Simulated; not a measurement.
# AsF6Cs2, r2SCAN: a self-consistent calculation at fixed positions

Program: an electronic-structure code (development build), plane waves with its own PAW datasets. The cell is a known structure type with other elements put in, then strained and with its atoms displaced. It was generated, and needn't be a real material.

## Input

Lengths are in Å, energies in eV and positions fractional. Keys for the starting density, mixing and convergence are left out.

```yaml
crystal:
  lattice:
    - [6.358188, 0.094123, -0.034187]
    - [-3.097581, 5.475616, -0.06732]
    - [-0.026895, -0.076681, 5.009184]
  atoms:
    - { symbol: As, position: [0.998226, 0.995593, 0.982508] }
    - { symbol: F, position: [0.296393, 0.19972, 0.203739] }
    - { symbol: F, position: [0.843426, 0.165257, 0.212532] }
    - { symbol: F, position: [0.880046, 0.724498, 0.216379] }
    - { symbol: F, position: [0.134585, 0.315303, 0.769053] }
    - { symbol: F, position: [0.115152, 0.846462, 0.772158] }
    - { symbol: F, position: [0.750809, 0.919199, 0.810561] }
    - { symbol: Cs, position: [0.34423, 0.717154, 0.316353] }
    - { symbol: Cs, position: [0.666562, 0.330036, 0.679076] }
kpoints:
  mp_grid: { grid: [3, 3, 4], shift: [0.5, 0.0, 0.0] }
magnetization:
  spin_polarized: false
scf:
  occupations: { method: fermi_dirac }
  lower_state_search: "off"
hamiltonian:
  pseudopotentials: { kind: paw }
  xc: r2scan
basis:
  ecutwfc: 500
```

## Result

- Free energy: -21099.7211 eV per cell, -2344.4135 eV per atom (its zero depends on the PAW datasets)
- Energy extrapolated to zero smearing: -21099.6566 eV per cell
- Valence electrons: 75
- k-points at the start of the run: 19
- Spin: not polarised

Electrons near each atom are the smooth valence density's integral over a sphere (radii in Å: As 1.40, F 0.96, Cs 1.40). The spheres may overlap, only waves up to 11 Å⁻¹ are summed, and the values aren't ionic charges.

| Atom | Electrons |
|---|---|
| As 1 | 15.53 |
| F 2 | 6.68 |
| F 3 | 6.69 |
| F 4 | 6.70 |
| F 5 | 6.67 |
| F 6 | 6.76 |
| F 7 | 6.88 |
| Cs 8 | 6.69 |
| Cs 9 | 6.68 |

Long-wave Fourier components of the smooth valence density, as its integral over the cell times exp(-iG·r), in electrons:

| h k l | d, Å | Re | Im |
|---|---|---|---|
| 1 0 0 | 5.579 | 22.1 | 1.27 |
| 0 1 0 | 5.519 | 19.6 | -2.18 |
| 1 -1 0 | 5.439 | 16.6 | 0.88 |
| 0 0 1 | 5.007 | 16.2 | 1.09 |
| 1 0 -1 | 3.772 | 15.5 | -2.57 |
| 0 1 -1 | 3.766 | 14.9 | -2.36 |
| 1 -1 1 | 3.696 | 14.5 | 2.13 |
| 1 0 1 | 3.683 | 14.8 | 5.45 |
| 1 -1 -1 | 3.672 | 16.9 | 0.14 |
| 0 1 1 | 3.654 | 15.3 | 1.73 |
| 1 1 0 | 3.225 | 9.57 | 6.73 |
| 2 -1 0 | 3.178 | 8.49 | -2.91 |
| 1 -2 0 | 3.144 | 3.93 | 3.13 |
| 2 0 0 | 2.790 | -4.26 | 2.96 |

This state isn't known to be the ground state.
